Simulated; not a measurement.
# PrO3Ba, PBE +U with spin-orbit coupling: a self-consistent calculation at fixed positions

Program: an electronic-structure code (development build), plane waves with its own PAW datasets. The cell is a known structure type with other elements put in, at an estimated volume. It was generated, and needn't be a real material.

## Input

Lengths are in Å, energies in eV and positions fractional. Keys for the starting density, mixing and convergence are left out.

```yaml
crystal:
  lattice:
    - [4.43419931, 0.0, 0.0]
    - [0.0, 4.43419931, 0.0]
    - [0.0, 0.0, 4.43419931]
  atoms:
    - { symbol: Pr, position: [0.0, 0.0, 0.0] }
    - { symbol: O, position: [0.5, 0.0, 0.0] }
    - { symbol: O, position: [0.0, 0.5, 0.0] }
    - { symbol: O, position: [0.0, 0.0, 0.5] }
    - { symbol: Ba, position: [0.5, 0.5, 0.5] }
kpoints:
  mp_grid: { grid: [4, 4, 4], shift: [0.5, 0.5, 0.5] }
magnetization:
  noncollinear: true
  spin_orbit: true
scf:
  occupations: { method: gaussian, width: 0.0105 }
hamiltonian:
  pseudopotentials: { kind: paw_fr }
  xc: pbe
  hubbard:
    projectors: all-electron-ortho-atomic
    sites: [{ species: Pr, l: f, u_eff: 2.39 }]
basis:
  ecutwfc: 420
```

## Result

- Free energy: -14603.3719 eV per cell, -2920.6744 eV per atom (its zero depends on the PAW datasets)
- Energy extrapolated to zero smearing: -14603.3719 eV per cell
- Valence electrons: 41
- k-points at the start of the run: 4
- Spin: spinor wavefunctions, with every site's spin moment under 0.01 μB

Electrons near each atom are the smooth valence density's integral over a sphere (radii in Å: Pr 1.40, O 0.95, Ba 1.40). The spheres may overlap, only waves up to 11 Å⁻¹ are summed, and the values aren't ionic charges.

| Atom | Electrons |
|---|---|
| Pr 1 | 10.74 |
| O 2 | 5.65 |
| O 3 | 5.65 |
| O 4 | 5.65 |
| Ba 5 | 7.30 |

Eigenvalues of the Hubbard occupation matrices (spin and orbital together):

- Pr 1 4f: 0.02 0.02 0.04 0.04 0.04 0.04 0.12 0.12 0.15 0.15 0.15 0.15 0.53 0.53

Long-wave Fourier components of the smooth valence density, as the integral over the cell of the density times exp(-iG·r), in electrons:

| h k l | d, Å | Re | Im |
|---|---|---|---|
| 0 0 1 | 4.434 | 8.09 | 0.00 |
| 0 1 0 | 4.434 | 8.09 | 0.00 |
| 1 0 0 | 4.434 | 8.09 | 0.00 |
| 0 1 1 | 3.135 | 4.91 | 0.00 |
| 0 1 -1 | 3.135 | 4.91 | 0.00 |
| 1 0 1 | 3.135 | 4.91 | 0.00 |
| 1 0 -1 | 3.135 | 4.91 | 0.00 |
| 1 1 0 | 3.135 | 4.91 | 0.00 |
| 1 -1 0 | 3.135 | 4.91 | 0.00 |
| 1 1 1 | 2.560 | -10.2 | 0.00 |
| 1 1 -1 | 2.560 | -10.2 | 0.00 |
| 1 -1 1 | 2.560 | -10.2 | 0.00 |
| 1 -1 -1 | 2.560 | -10.2 | 0.00 |
| 0 0 2 | 2.217 | 15.1 | 0.00 |

A later search on this cell and these settings reached a state 183 meV per atom lower, so the state above isn't the ground state. An open f shell has many self-consistent states, and a run often ends in a higher one.
